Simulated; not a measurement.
# F6MnSn2Na, PBEsol +U: a self-consistent calculation at fixed positions

Program: an electronic-structure code (development build), plane waves with its own PAW datasets. The cell is a known structure type with other elements put in, then strained and with its atoms displaced. It was generated, and needn't be a real material.

## Input

Lengths are in Å, energies in eV and positions fractional. Keys for the starting density, mixing and convergence are left out.

```yaml
crystal:
  lattice:
    - [-0.090414, 5.883507, 0.077107]
    - [5.49435, -0.090414, -0.124008]
    - [2.792747, 2.840101, -3.984626]
  atoms:
    - { symbol: F, position: [0.211307, 0.221286, 0.528418] }
    - { symbol: F, position: [0.758205, 0.76256, 0.470494] }
    - { symbol: Mn, position: [0.011707, 0.988027, 0.979854] }
    - { symbol: Sn, position: [0.76551, 0.247804, 0.491765] }
    - { symbol: Sn, position: [0.261385, 0.731731, 0.499556] }
    - { symbol: F, position: [0.206163, 0.216924, 0.022174] }
    - { symbol: F, position: [0.215527, 0.7583, 0.019144] }
    - { symbol: F, position: [0.789878, 0.797304, 0.987622] }
    - { symbol: F, position: [0.75343, 0.215517, 0.012221] }
    - { symbol: Na, position: [0.54075, 0.505213, 0.987853] }
kpoints:
  mp_grid: { grid: [4, 4, 5], shift: [0.0, 0.0, 0.5] }
magnetization:
  spin_polarized: false
scf:
  occupations: { method: fermi_dirac }
  lower_state_search: "off"
hamiltonian:
  pseudopotentials: { kind: paw }
  xc: pbesol
  hubbard:
    projectors: all-electron-ortho-atomic
    sites: [{ species: Mn, l: d, u_eff: 4.4 }]
basis:
  ecutwfc: 420
```

## Result

- Free energy: -22043.1232 eV per cell, -2204.3123 eV per atom (its zero depends on the PAW datasets)
- Energy extrapolated to zero smearing: -22043.0410 eV per cell
- Valence electrons: 94
- k-points at the start of the run: 42
- Spin: not polarised

Electrons near each atom are the smooth valence density's integral over a sphere (radii in Å: F 0.96, Mn 1.40, Sn 1.40, Na 1.40). The spheres may overlap, only waves up to 11 Å⁻¹ are summed, and the values aren't ionic charges.

| Atom | Electrons |
|---|---|
| F 1 | 6.76 |
| F 2 | 6.71 |
| Mn 3 | 17.22 |
| Sn 4 | 11.89 |
| Sn 5 | 11.90 |
| F 6 | 6.72 |
| F 7 | 6.75 |
| F 8 | 6.87 |
| F 9 | 6.70 |
| Na 10 | 8.80 |

Eigenvalues of the Hubbard occupation matrices (for one spin):

- Mn 3 3d: 0.16 0.20 0.42 0.97 0.98

Long-wave Fourier components of the smooth valence density, as its integral over the cell times exp(-iG·r), in electrons:

| h k l | d, Å | Re | Im |
|---|---|---|---|
| 1 0 0 | 4.780 | 12.1 | 1.37 |
| 1 0 1 | 4.662 | 8.83 | 2.01 |
| 0 1 1 | 4.608 | 9.57 | 2.02 |
| 0 1 0 | 4.418 | 10.1 | 1.16 |
| 1 -1 0 | 4.075 | 12.0 | 0.57 |
| 0 0 1 | 3.957 | 11.7 | -0.08 |
| 1 1 1 | 3.952 | 12.4 | 3.31 |
| 2 0 1 | 2.940 | 22.1 | -4.11 |
| 1 -1 -1 | 2.915 | 21.4 | -8.14 |
| 1 1 2 | 2.817 | 21.5 | 1.33 |
| 1 1 0 | 2.776 | 22.4 | -1.42 |
| 1 -1 1 | 2.769 | 21.1 | -2.37 |
| 0 2 1 | 2.744 | 21.5 | 6.66 |
| 2 -1 0 | 2.526 | 4.67 | 0.70 |

This state isn't known to be the ground state.
